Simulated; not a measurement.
# Bi2K6, ωPBEh: a self-consistent calculation at fixed positions

Program: an electronic-structure code (development build), plane waves with its own PAW datasets. The cell is strained, with displaced atoms. It was generated, and needn't be a real material.

## Input

Lengths are in Å, energies in eV and positions fractional. Keys for the starting density, mixing and convergence are left out.

```yaml
crystal:
  lattice:
    - [3.093123, 5.376658, -0.002292]
    - [-3.125197, 5.395176, -0.003719]
    - [0.002524, -0.006141, 10.95494]
  atoms:
    - { symbol: Bi, position: [0.293185, 0.302396, 0.203182] }
    - { symbol: Bi, position: [0.707031, 0.543276, 0.731812] }
    - { symbol: K, position: [0.964685, 0.98552, 0.256811] }
    - { symbol: K, position: [0.086405, 0.956807, 0.722484] }
    - { symbol: K, position: [0.337349, 0.340721, 0.577897] }
    - { symbol: K, position: [0.668437, 0.632277, 0.080325] }
    - { symbol: K, position: [0.346719, 0.318986, 0.928067] }
    - { symbol: K, position: [0.669545, 0.627614, 0.400239] }
kpoints:
  mp_grid: { grid: [2, 2, 1], shift: [0, 0, 0] }
magnetization:
  spin_polarized: false
scf:
  occupations: { method: fermi_dirac }
hamiltonian:
  pseudopotentials: { kind: paw }
  xc: wpbeh
basis:
  ecutwfc: 420
```

## Result

The hybrid ran on the mesh above. Its free energy and density were then corrected to a 4×4×2 mesh, by adding the change that a PBE run showed between the two meshes.

- Free energy: -34015.0919 eV per cell, -4251.8865 eV per atom (its zero depends on the PAW datasets)
- Valence electrons: 84
- k-points at the start of the run: 4
- Spin: not polarised

Electrons near each atom are the smooth valence density's integral over a sphere (radii in Å: Bi 1.40, K 1.40). The spheres may overlap, only waves up to 11 Å⁻¹ are summed, and the values aren't ionic charges.

| Atom | Electrons |
|---|---|
| Bi 1 | 12.91 |
| Bi 2 | 12.89 |
| K 3 | 7.84 |
| K 4 | 7.86 |
| K 5 | 7.83 |
| K 6 | 7.83 |
| K 7 | 7.87 |
| K 8 | 7.82 |

Long-wave Fourier components of the smooth valence density, as the integral over the cell of the density times exp(-iG·r), in electrons:

| h k l | d, Å | Re | Im |
|---|---|---|---|
| 0 0 1 | 10.955 | 1.43 | -0.93 |
| 0 0 2 | 5.478 | -22.1 | -11.2 |
| 0 1 0 | 5.399 | -18.7 | -7.97 |
| 1 1 0 | 5.386 | -7.73 | -6.14 |
| 1 0 0 | 5.372 | -8.38 | -1.59 |
| 0 1 -1 | 4.845 | 3.51 | 1.93 |
| 0 1 1 | 4.841 | -4.96 | -9.80 |
| 1 1 -1 | 4.835 | -14.4 | -5.54 |
| 1 1 1 | 4.831 | 4.56 | 11.5 |
| 1 0 -1 | 4.823 | 3.09 | -2.72 |
| 1 0 1 | 4.823 | -7.96 | -4.34 |
| 0 1 -2 | 3.847 | -2.09 | -2.06 |
| 0 1 2 | 3.843 | -10.8 | 3.26 |
| 1 1 -2 | 3.842 | -10.6 | 3.26 |

This state isn't known to be the ground state.
